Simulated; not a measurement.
# Si2O6Na4, a composed functional: a self-consistent calculation at fixed positions

Program: an electronic-structure code (development build), plane waves with its own PAW datasets. The cell is a known structure type with other elements put in, at an estimated volume, with no exact symmetry. It was generated, and needn't be a real material.

## Input

Lengths are in Å, energies in eV and positions fractional. Keys for the starting density, mixing and convergence are left out.

```yaml
crystal:
  lattice:
    - [0.01562876, 5.93889518, -0.02993004]
    - [4.94485657, -2.95590892, 0.06957378]
    - [-0.05036796, 0.02391363, -4.81369777]
  atoms:
    - { symbol: Si, position: [0.171101, 0.001804, 0.446057] }
    - { symbol: Si, position: [0.832753, 0.982395, 0.917302] }
    - { symbol: O, position: [0.416621, 0.270163, 0.509155] }
    - { symbol: O, position: [0.592656, 0.741265, 0.019358] }
    - { symbol: O, position: [0.169344, 0.763349, 0.499904] }
    - { symbol: O, position: [0.845004, 0.239574, 0.001165] }
    - { symbol: Na, position: [0.499683, 0.347299, 0.999654] }
    - { symbol: Na, position: [0.479124, 0.659637, 0.517538] }
    - { symbol: Na, position: [0.155013, 0.646097, 0.013483] }
    - { symbol: Na, position: [0.820786, 0.325274, 0.499532] }
    - { symbol: O, position: [0.082824, 0.999839, 0.118317] }
    - { symbol: O, position: [0.923642, 0.988398, 0.610969] }
kpoints:
  mp_grid: { grid: [4, 4, 4], shift: [0.0, 0.5, 0.5] }
magnetization:
  spin_polarized: false
scf:
  occupations: { method: fermi_dirac, width: 0.1263 }
  lower_state_search: "off"
hamiltonian:
  pseudopotentials: { kind: paw }
  xc:
    exchange: { pbe: { weight: 1.0, kappa: 1.266, mu: 0.1784 } }
    correlation: pbe
basis:
  ecutwfc: 420
```

## Result

- Free energy: -10592.2656 eV per cell, -882.6888 eV per atom (its zero depends on the PAW datasets)
- Energy extrapolated to zero smearing: -10592.2656 eV per cell
- Valence electrons: 80
- k-points at the start of the run: 32
- Spin: not polarised

Electrons near each atom are the smooth valence density's integral over a sphere (radii in Å: Si 1.40, O 0.95, Na 1.40). The spheres may overlap, only waves up to 11 Å⁻¹ are summed, and the values aren't ionic charges.

| Atom | Electrons |
|---|---|
| Si 1 | 9.06 |
| Si 2 | 8.75 |
| O 3 | 5.94 |
| O 4 | 5.96 |
| O 5 | 6.04 |
| O 6 | 5.95 |
| Na 7 | 8.59 |
| Na 8 | 8.61 |
| Na 9 | 8.53 |
| Na 10 | 8.44 |
| O 11 | 5.94 |
| O 12 | 6.07 |

Long-wave Fourier components of the smooth valence density, as the integral over the cell of the density times exp(-iG·r), in electrons:

| h k l | d, Å | Re | Im |
|---|---|---|---|
| 1 0 0 | 5.106 | 0.49 | -0.68 |
| 1 -1 0 | 5.081 | 2.25 | 0.53 |
| 0 1 0 | 4.952 | -1.51 | 0.08 |
| 0 0 1 | 4.813 | -0.27 | -0.08 |
| 1 -1 1 | 3.529 | -2.80 | 2.20 |
| 1 0 -1 | 3.506 | 5.16 | 2.06 |
| 1 0 1 | 3.498 | -2.83 | 0.28 |
| 0 1 -1 | 3.489 | -1.69 | 0.00 |
| 1 -1 -1 | 3.460 | 4.79 | 0.15 |
| 0 1 1 | 3.415 | -0.89 | -0.13 |
| 2 -1 0 | 2.969 | -24.9 | -0.72 |
| 1 1 0 | 2.892 | 26.6 | 1.36 |
| 1 -2 0 | 2.879 | 23.1 | -0.58 |
| 2 0 0 | 2.553 | 9.80 | 0.63 |

This state isn't known to be the ground state.
